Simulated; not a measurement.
# SnMnCo2, r2SCAN: a self-consistent calculation at fixed positions

Program: an electronic-structure code (development build), plane waves with its own PAW datasets. The cell is disordered. It was generated, and needn't be a real material.

## Input

Lengths are in Å, energies in eV and positions fractional. Keys for the starting density, mixing and convergence are left out.

```yaml
crystal:
  lattice:
    - [3.609375, -0.043712, 0.133435]
    - [-0.117634, 4.077796, -0.080984]
    - [0.200881, -0.57862, 4.005368]
  atoms:
    - { symbol: Sn, position: [0.539508, 0.359155, 0.938484] }
    - { symbol: Mn, position: [0.533566, 0.81778, 0.51563] }
    - { symbol: Co, position: [0.136487, 0.853917, 0.052662] }
    - { symbol: Co, position: [0.987038, 0.363372, 0.422704] }
kpoints:
  mp_grid: { grid: [5, 5, 5], shift: [0.5, 0.0, 0.5] }
magnetization:
  spin_polarized: false
scf:
  occupations: { method: fermi_dirac }
  lower_state_search: "off"
hamiltonian:
  pseudopotentials: { kind: paw }
  xc: r2scan
basis:
  ecutwfc: 500
```

## Result

- Free energy: -20202.3194 eV per cell, -5050.5798 eV per atom (its zero depends on the PAW datasets)
- Energy extrapolated to zero smearing: -20202.1783 eV per cell
- Valence electrons: 63
- k-points at the start of the run: 63
- Spin: not polarised

Electrons near each atom are the smooth valence density's integral over a sphere (radii in Å: Sn 1.40, Mn 1.40, Co 1.39). The spheres may overlap, only waves up to 11 Å⁻¹ are summed, and the values aren't ionic charges.

| Atom | Electrons |
|---|---|
| Sn 1 | 12.58 |
| Mn 2 | 14.55 |
| Co 3 | 16.76 |
| Co 4 | 16.74 |

Long-wave Fourier components of the smooth valence density, as the integral over the cell of the density times exp(-iG·r), in electrons:

| h k l | d, Å | Re | Im |
|---|---|---|---|
| 0 1 0 | 4.024 | -2.04 | 3.75 |
| 0 0 1 | 3.984 | -1.85 | -6.32 |
| 1 0 0 | 3.597 | 2.28 | -4.54 |
| 0 1 -1 | 3.090 | 5.25 | 2.77 |
| 1 0 1 | 2.786 | -3.89 | -21.9 |
| 1 -1 0 | 2.719 | -9.95 | -0.59 |
| 1 1 0 | 2.645 | 5.01 | -12.2 |
| 0 1 1 | 2.627 | 5.52 | 2.80 |
| 1 0 -1 | 2.567 | 2.92 | 1.82 |
| 1 -1 1 | 2.449 | 10.9 | -26.3 |
| 1 1 -1 | 2.251 | 29.3 | 17.2 |
| 1 1 1 | 2.159 | 19.6 | 18.2 |
| 1 -1 -1 | 2.086 | 6.89 | -32.1 |
| 0 2 0 | 2.012 | -9.85 | 29.5 |

This state isn't known to be the ground state. Spin polarisation was switched off, and a magnetic state may lie much lower.
